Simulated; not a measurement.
# LuRu2Si2, r2SCAN0: a self-consistent calculation at fixed positions

Program: an electronic-structure code (development build), plane waves with its own PAW datasets. The cell is strained, with displaced atoms. It was generated, and needn't be a real material.

## Input

Lengths are in Å, energies in eV and positions fractional. Keys for the starting density, mixing and convergence are left out.

```yaml
crystal:
  lattice:
    - [-0.17292, 4.080485, -0.036147]
    - [4.300148, -0.17292, -0.034781]
    - [2.103232, 1.994956, -4.815024]
  atoms:
    - { symbol: Lu, position: [0.980046, 0.983573, 0.011412] }
    - { symbol: Ru, position: [0.745894, 0.251893, 0.494312] }
    - { symbol: Ru, position: [0.283709, 0.74247, 0.473725] }
    - { symbol: Si, position: [0.293408, 0.266395, 0.404292] }
    - { symbol: Si, position: [0.757438, 0.748327, 0.545084] }
kpoints:
  mp_grid: { grid: [3, 3, 2], shift: [0, 0, 0] }
magnetization:
  spin_polarized: false
scf:
  occupations: { method: fermi_dirac, width: 0.0278 }
hamiltonian:
  pseudopotentials: { kind: paw }
  xc: r2scan0
basis:
  ecutwfc: 500
```

## Result

The hybrid ran on the mesh above. Its free energy and density were then corrected to a 5×5×4 mesh, by adding the change that an r2SCAN run showed between the two meshes.

- Free energy: -27794.0916 eV per cell, -5558.8183 eV per atom (its zero depends on the PAW datasets)
- Valence electrons: 65
- k-points at the start of the run: 10
- Spin: not polarised

Electrons near each atom are the smooth valence density's integral over a sphere (radii in Å: Lu 1.40, Ru 1.40, Si 1.40). The spheres may overlap, only waves up to 11 Å⁻¹ are summed, and the values aren't ionic charges.

| Atom | Electrons |
|---|---|
| Lu 1 | 22.78 |
| Ru 2 | 16.28 |
| Ru 3 | 16.29 |
| Si 4 | 5.09 |
| Si 5 | 5.33 |

Long-wave Fourier components of the smooth valence density, as its integral over the cell times exp(-iG·r), in electrons:

| h k l | d, Å | Re | Im |
|---|---|---|---|
| 0 0 1 | 4.779 | -9.41 | -4.85 |
| 0 1 1 | 3.938 | 20.4 | 0.70 |
| 0 1 0 | 3.887 | 18.5 | 2.02 |
| 1 0 1 | 3.770 | 19.3 | 1.01 |
| 1 0 0 | 3.720 | 15.9 | 2.73 |
| 1 -1 0 | 3.082 | -0.07 | 2.33 |
| 1 1 1 | 2.837 | -0.47 | 2.02 |
| 1 -1 1 | 2.592 | 31.1 | -0.97 |
| 1 -1 -1 | 2.588 | 30.3 | -1.67 |
| 0 1 2 | 2.579 | 13.9 | -0.96 |
| 0 1 -1 | 2.536 | 15.0 | 2.63 |
| 1 0 2 | 2.531 | 16.3 | -0.18 |
| 1 0 -1 | 2.486 | 18.1 | 2.26 |
| 1 1 2 | 2.466 | 30.0 | 3.25 |

This state isn't known to be the ground state.
